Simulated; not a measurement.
# As2Tl2Ca, PBE0: a self-consistent calculation at fixed positions

Program: an electronic-structure code (development build), plane waves with its own PAW datasets. The cell is a known structure type with other elements put in, at an estimated volume. It was generated, and needn't be a real material.

## Input

Lengths are in Å, energies in eV and positions fractional. Keys for the starting density, mixing and convergence are left out.

```yaml
crystal:
  lattice:
    - [4.505977, 0.0, 0.0]
    - [-2.252988, 3.902293, 0.0]
    - [0.0, 0.0, 7.37211]
  atoms:
    - { symbol: As, position: [0.3333, 0.6667, 0.2382] }
    - { symbol: As, position: [0.6667, 0.3333, 0.7618] }
    - { symbol: Tl, position: [0.3333, 0.6667, 0.6331] }
    - { symbol: Tl, position: [0.6667, 0.3333, 0.3669] }
    - { symbol: Ca, position: [0.0, 0.0, 0.0] }
kpoints:
  mp_grid: { grid: [3, 3, 2], shift: [0, 0, 0] }
magnetization:
  spin_polarized: false
scf:
  occupations: { method: gaussian, width: 0.0493 }
hamiltonian:
  pseudopotentials: { kind: paw }
  xc: pbe0
basis:
  ecutwfc: 420
```

## Result

The hybrid ran on the mesh above. Its free energy and density were then corrected to a 5×5×3 mesh, by adding the change that a PBE run showed between the two meshes.

- Free energy: -34422.5865 eV per cell, -6884.5173 eV per atom (its zero depends on the PAW datasets)
- Valence electrons: 66
- k-points at the start of the run: 8
- Spin: not polarised

Electrons near each atom are the smooth valence density's integral over a sphere (radii in Å: As 1.40, Tl 1.40, Ca 1.40). The spheres may overlap, only waves up to 11 Å⁻¹ are summed, and the values aren't ionic charges.

| Atom | Electrons |
|---|---|
| As 1 | 14.06 |
| As 2 | 14.06 |
| Tl 3 | 11.38 |
| Tl 4 | 11.38 |
| Ca 5 | 8.35 |

Long-wave Fourier components of the smooth valence density, as its integral over the cell times exp(-iG·r), in electrons:

| h k l | d, Å | Re | Im |
|---|---|---|---|
| 0 0 1 | 7.372 | -4.61 | 0.00 |
| 0 1 0 | 3.902 | -13.7 | 0.00 |
| 1 0 0 | 3.902 | -13.7 | 0.00 |
| 1 -1 0 | 3.902 | -13.8 | 0.00 |
| 0 0 2 | 3.686 | -17.7 | 0.00 |
| 0 1 1 | 3.449 | 19.4 | 0.00 |
| 0 1 -1 | 3.449 | 1.89 | 0.00 |
| 1 0 1 | 3.449 | 1.89 | 0.00 |
| 1 0 -1 | 3.449 | 19.4 | 0.00 |
| 1 -1 1 | 3.449 | 19.4 | 0.00 |
| 1 -1 -1 | 3.449 | 1.85 | 0.00 |
| 0 1 2 | 2.680 | 27.7 | 0.00 |
| 0 1 -2 | 2.680 | 1.93 | 0.00 |
| 1 0 2 | 2.680 | 1.93 | 0.00 |

This state isn't known to be the ground state.
